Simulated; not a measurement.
# Ca2Ag2F8, PBE: a self-consistent calculation at fixed positions

Program: an electronic-structure code (development build), plane waves with its own PAW datasets. The cell is a known structure type with other elements put in, then strained and with its atoms displaced. It was generated, and needn't be a real material.

## Input

Lengths are in Å, energies in eV and positions fractional. Keys for the starting density, mixing and convergence are left out.

```yaml
crystal:
  lattice:
    - [0.017652, 5.495632, -0.012849]
    - [5.519418, 0.017652, 0.008162]
    - [2.760702, 2.768973, -5.210426]
  atoms:
    - { symbol: Ca, position: [0.245834, 0.242414, 0.499367] }
    - { symbol: Ca, position: [0.728802, 0.709632, 0.506974] }
    - { symbol: Ag, position: [0.531663, 0.975769, 0.979929] }
    - { symbol: Ag, position: [0.012077, 0.516204, 0.981676] }
    - { symbol: F, position: [0.725836, 0.266348, 0.78218] }
    - { symbol: F, position: [0.319381, 0.424687, 0.735791] }
    - { symbol: F, position: [0.457056, 0.924738, 0.755175] }
    - { symbol: F, position: [0.882199, 0.77999, 0.71544] }
    - { symbol: F, position: [0.731556, 0.584077, 0.253775] }
    - { symbol: F, position: [0.189573, 0.705159, 0.287086] }
    - { symbol: F, position: [0.030522, 0.137771, 0.326328] }
    - { symbol: F, position: [0.506586, 0.978459, 0.328802] }
kpoints:
  mp_grid: { grid: [4, 4, 4], shift: [0.5, 0.5, 0.0] }
magnetization:
  spin_polarized: false
scf:
  occupations: { method: fermi_dirac }
  lower_state_search: "off"
hamiltonian:
  pseudopotentials: { kind: paw }
  xc: pbe
basis:
  ecutwfc: 420
```

## Result

- Free energy: -25283.3491 eV per cell, -2106.9458 eV per atom (its zero depends on the PAW datasets)
- Energy extrapolated to zero smearing: -25283.2568 eV per cell
- Valence electrons: 114
- k-points at the start of the run: 32
- Spin: not polarised

Electrons near each atom are the smooth valence density's integral over a sphere (radii in Å: Ca 1.40, Ag 1.40, F 0.96). The spheres may overlap, only waves up to 11 Å⁻¹ are summed, and the values aren't ionic charges.

| Atom | Electrons |
|---|---|
| Ca 1 | 8.46 |
| Ca 2 | 8.95 |
| Ag 3 | 19.78 |
| Ag 4 | 18.20 |
| F 5 | 7.11 |
| F 6 | 6.76 |
| F 7 | 6.80 |
| F 8 | 6.75 |
| F 9 | 6.78 |
| F 10 | 6.73 |
| F 11 | 6.70 |
| F 12 | 6.71 |

Long-wave Fourier components of the smooth valence density, as its integral over the cell times exp(-iG·r), in electrons:

| h k l | d, Å | Re | Im |
|---|---|---|---|
| 0 0 1 | 5.208 | 8.19 | 5.41 |
| 0 1 0 | 4.883 | 1.99 | 9.28 |
| 0 1 1 | 4.871 | 1.95 | 0.68 |
| 1 0 1 | 4.870 | -4.16 | -2.60 |
| 1 0 0 | 4.851 | -3.92 | 4.47 |
| 1 1 1 | 3.907 | -28.4 | 1.34 |
| 1 -1 0 | 3.882 | -20.5 | 2.84 |
| 1 1 2 | 3.127 | -28.9 | -4.03 |
| 1 1 0 | 3.123 | -39.2 | -0.01 |
| 1 -1 1 | 3.121 | -38.6 | 1.51 |
| 1 -1 -1 | 3.104 | -35.8 | 4.76 |
| 0 1 -1 | 2.943 | -6.68 | 2.89 |
| 1 0 2 | 2.942 | 4.55 | -2.31 |
| 0 1 2 | 2.935 | 3.00 | 4.89 |

This state isn't known to be the ground state.
